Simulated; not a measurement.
# Hg6S4Cl4, r2SCAN: a self-consistent calculation at fixed positions

Program: an electronic-structure code (development build), plane waves with its own PAW datasets. The cell matches entry 9011080 of the Crystallography Open Database, at 1.029 times its volume per atom.

## Input

Lengths are in Å, energies in eV and positions fractional. Keys for the starting density, mixing and convergence are left out.

```yaml
crystal:
  lattice:
    - [-4.517507, 4.517507, 4.517507]
    - [4.517507, -4.517507, 4.517507]
    - [4.517507, 4.517507, -4.517507]
  atoms:
    - { symbol: Hg, position: [0.25, 0.5529, 0.3029] }
    - { symbol: Hg, position: [0.75, 0.9471, 0.1971] }
    - { symbol: Hg, position: [0.3029, 0.25, 0.5529] }
    - { symbol: Hg, position: [0.1971, 0.75, 0.9471] }
    - { symbol: Hg, position: [0.5529, 0.3029, 0.25] }
    - { symbol: Hg, position: [0.9471, 0.1971, 0.75] }
    - { symbol: S, position: [0.5418, 0.5418, 0.5418] }
    - { symbol: S, position: [0.5, 0.0, 0.9582] }
    - { symbol: S, position: [0.9582, 0.5, 0.0] }
    - { symbol: S, position: [0.0, 0.9582, 0.5] }
    - { symbol: Cl, position: [0.0214, 0.0214, 0.0214] }
    - { symbol: Cl, position: [0.5, 0.0, 0.4786] }
    - { symbol: Cl, position: [0.4786, 0.5, 0.0] }
    - { symbol: Cl, position: [0.0, 0.4786, 0.5] }
kpoints:
  mp_grid: { grid: [3, 3, 3], shift: [0.5, 0.5, 0.5] }
magnetization:
  spin_polarized: false
scf:
  occupations: { method: fermi_dirac, width: 0.0264 }
  lower_state_search: "off"
hamiltonian:
  pseudopotentials: { kind: paw }
  xc: r2scan
basis:
  ecutwfc: 500
```

## Result

- Free energy: -90931.7139 eV per cell, -6495.1224 eV per atom (its zero depends on the PAW datasets)
- Energy extrapolated to zero smearing: -90931.7139 eV per cell
- Valence electrons: 172
- k-points at the start of the run: 4
- Spin: not polarised

Electrons near each atom are the smooth valence density's integral over a sphere (radii in Å: Hg 1.40, S 1.32, Cl 1.28). The spheres may overlap, only waves up to 11 Å⁻¹ are summed, and the values aren't ionic charges.

| Atom | Electrons |
|---|---|
| Hg 1 | 18.51 |
| Hg 2 | 18.51 |
| Hg 3 | 18.51 |
| Hg 4 | 18.51 |
| Hg 5 | 18.51 |
| Hg 6 | 18.51 |
| S 7 | 5.27 |
| S 8 | 5.27 |
| S 9 | 5.27 |
| S 10 | 5.27 |
| Cl 11 | 6.18 |
| Cl 12 | 6.18 |
| Cl 13 | 6.18 |
| Cl 14 | 6.18 |

Long-wave Fourier components of the smooth valence density, as its integral over the cell times exp(-iG·r), in electrons:

| h k l | d, Å | Re | Im |
|---|---|---|---|
| 0 0 1 | 6.389 | 0.00 | -21.0 |
| 0 1 0 | 6.389 | 0.00 | -21.0 |
| 0 1 -1 | 6.389 | 0.00 | 21.0 |
| 1 0 0 | 6.389 | 0.00 | -21.0 |
| 1 0 -1 | 6.389 | 0.00 | -21.0 |
| 1 -1 0 | 6.389 | 0.00 | 21.0 |
| 1 1 -1 | 4.518 | -20.3 | 0.00 |
| 1 -1 1 | 4.518 | -20.3 | 0.00 |
| 1 -1 -1 | 4.518 | -20.3 | 0.00 |
| 0 1 1 | 3.688 | 17.0 | 33.7 |
| 0 1 -2 | 3.688 | 17.0 | 33.7 |
| 0 2 -1 | 3.688 | -17.0 | 33.7 |
| 1 0 1 | 3.688 | 17.0 | 33.7 |
| 1 0 -2 | 3.688 | -17.0 | -33.7 |

This state isn't known to be the ground state.
